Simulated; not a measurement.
# BiNaF6, r2SCAN: a self-consistent calculation at fixed positions

Program: an electronic-structure code (development build), plane waves with its own PAW datasets. The cell is strained, with displaced atoms. It was generated, and needn't be a real material. It carries a charge of +1 e.

## Input

Lengths are in Å, energies in eV and positions fractional. Keys for the starting density, mixing and convergence are left out.

```yaml
crystal:
  lattice:
    - [5.513659, -0.022745, 0.020178]
    - [-2.776527, 4.758249, 0.021195]
    - [0.03178, -3.131196, 5.109867]
  atoms:
    - { symbol: Bi, position: [0.026658, 0.9729, 0.952781] }
    - { symbol: Na, position: [0.464262, 0.959, 0.453596] }
    - { symbol: F, position: [0.399501, 0.174334, 0.190778] }
    - { symbol: F, position: [0.973309, 0.433246, 0.236685] }
    - { symbol: F, position: [0.814236, 0.813255, 0.212696] }
    - { symbol: F, position: [0.61151, 0.81384, 0.751888] }
    - { symbol: F, position: [0.929154, 0.513282, 0.737482] }
    - { symbol: F, position: [0.246759, 0.186513, 0.736933] }
kpoints:
  mp_grid: { grid: [4, 5, 4], shift: [0.0, 0.5, 0.0] }
magnetization:
  spin_polarized: false
scf:
  occupations: { method: methfessel_paxton, width: 0.2985 }
  lower_state_search: "off"
hamiltonian:
  pseudopotentials: { kind: paw }
  xc: r2scan
total_charge: 1
basis:
  ecutwfc: 500
```

## Result

- Free energy: -18756.5964 eV per cell, -2344.5745 eV per atom (its zero depends on the PAW datasets)
- Energy extrapolated to zero smearing: -18756.5943 eV per cell
- Valence electrons: 65
- k-points at the start of the run: 42
- Spin: not polarised

Electrons near each atom are the smooth valence density's integral over a sphere (radii in Å: Bi 1.40, Na 1.40, F 0.96). The spheres may overlap, only waves up to 11 Å⁻¹ are summed, and the values aren't ionic charges.

| Atom | Electrons |
|---|---|
| Bi 1 | 12.72 |
| Na 2 | 8.15 |
| F 3 | 6.66 |
| F 4 | 6.43 |
| F 5 | 6.52 |
| F 6 | 6.56 |
| F 7 | 6.63 |
| F 8 | 6.59 |

Long-wave Fourier components of the smooth valence density, as the integral over the cell of the density times exp(-iG·r), in electrons:

| h k l | d, Å | Re | Im |
|---|---|---|---|
| 0 0 1 | 5.130 | 6.65 | 1.72 |
| 1 -1 0 | 4.570 | 5.85 | -7.45 |
| 1 0 0 | 4.556 | 7.53 | 0.18 |
| 0 1 -1 | 4.519 | 6.90 | -0.70 |
| 0 1 0 | 4.064 | 15.0 | 1.70 |
| 1 -1 1 | 4.063 | 13.4 | 1.14 |
| 1 0 -1 | 4.019 | 12.1 | -1.66 |
| 1 0 1 | 3.009 | 14.6 | 2.28 |
| 1 -1 -1 | 2.999 | 17.8 | -9.20 |
| 0 1 -2 | 2.970 | 17.8 | -3.19 |
| 2 -1 0 | 2.757 | -3.29 | -5.29 |
| 1 -2 1 | 2.754 | -1.06 | -1.46 |
| 1 1 -1 | 2.735 | 1.75 | 3.08 |
| 0 1 1 | 2.598 | -0.37 | -1.27 |

This state isn't known to be the ground state.
